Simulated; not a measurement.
# Br6CrMoInBa, PBE: a self-consistent calculation at fixed positions

Program: an electronic-structure code (development build), plane waves with its own PAW datasets. The cell is a crystal's, with a point defect. It was generated, and needn't be a real material.

## Input

Lengths are in Å, energies in eV and positions fractional. Keys for the starting density, mixing and convergence are left out.

```yaml
crystal:
  lattice:
    - [-0.047706, 7.123426, 0.026841]
    - [7.128686, -0.046072, 0.066604]
    - [-3.632362, 3.552906, -5.116763]
  atoms:
    - { symbol: Br, position: [0.26034, 0.68995, 0.459943] }
    - { symbol: Br, position: [0.720387, 0.266531, 0.53006] }
    - { symbol: Br, position: [0.244223, 0.69786, 0.976849] }
    - { symbol: Br, position: [0.745616, 0.273681, 0.980401] }
    - { symbol: Cr, position: [0.963852, 0.973228, 0.998028] }
    - { symbol: Mo, position: [0.521861, 0.480748, 0.986811] }
    - { symbol: Br, position: [0.318205, 0.267471, 0.994676] }
    - { symbol: Br, position: [0.681305, 0.76812, 0.038165] }
    - { symbol: In, position: [0.720139, 0.758627, 0.553999] }
    - { symbol: Ba, position: [0.259811, 0.324797, 0.561183] }
kpoints:
  mp_grid: { grid: [3, 3, 4], shift: [0.5, 0.0, 0.0] }
magnetization:
  spin_polarized: false
scf:
  occupations: { method: fermi_dirac }
  lower_state_search: "off"
hamiltonian:
  pseudopotentials: { kind: paw }
  xc: pbe
basis:
  ecutwfc: 420
```

## Result

- Free energy: -36579.1319 eV per cell, -3657.9132 eV per atom (its zero depends on the PAW datasets)
- Energy extrapolated to zero smearing: -36578.8991 eV per cell
- Valence electrons: 93
- k-points at the start of the run: 19
- Spin: not polarised

Electrons near each atom are the smooth valence density's integral over a sphere (radii in Å: Br 1.40, Cr 1.40, Mo 1.40, In 1.40, Ba 1.40). The spheres may overlap, only waves up to 11 Å⁻¹ are summed, and the values aren't ionic charges.

| Atom | Electrons |
|---|---|
| Br 1 | 6.28 |
| Br 2 | 6.32 |
| Br 3 | 6.27 |
| Br 4 | 6.50 |
| Cr 5 | 12.99 |
| Mo 6 | 13.91 |
| Br 7 | 6.63 |
| Br 8 | 6.39 |
| In 9 | 11.22 |
| Ba 10 | 7.40 |

Long-wave Fourier components of the smooth valence density, as its integral over the cell times exp(-iG·r), in electrons:

| h k l | d, Å | Re | Im |
|---|---|---|---|
| 0 1 -1 | 5.891 | 0.36 | -1.78 |
| 1 0 0 | 5.866 | -8.10 | 7.92 |
| 1 0 1 | 5.811 | -2.33 | -0.59 |
| 0 1 0 | 5.792 | -7.36 | 4.66 |
| 0 0 1 | 5.096 | 17.6 | 7.00 |
| 1 -1 1 | 5.072 | 16.1 | -1.40 |
| 1 1 0 | 5.005 | 16.9 | 10.6 |
| 1 1 -1 | 3.607 | 24.5 | 4.94 |
| 1 -1 2 | 3.605 | 24.2 | -7.44 |
| 1 -1 0 | 3.585 | 24.1 | 3.85 |
| 0 2 -1 | 3.564 | 23.9 | 6.73 |
| 2 0 1 | 3.561 | 25.1 | 1.28 |
| 1 1 1 | 3.536 | 22.6 | 1.24 |
| 0 1 -2 | 3.089 | -3.76 | 4.77 |

This state isn't known to be the ground state.
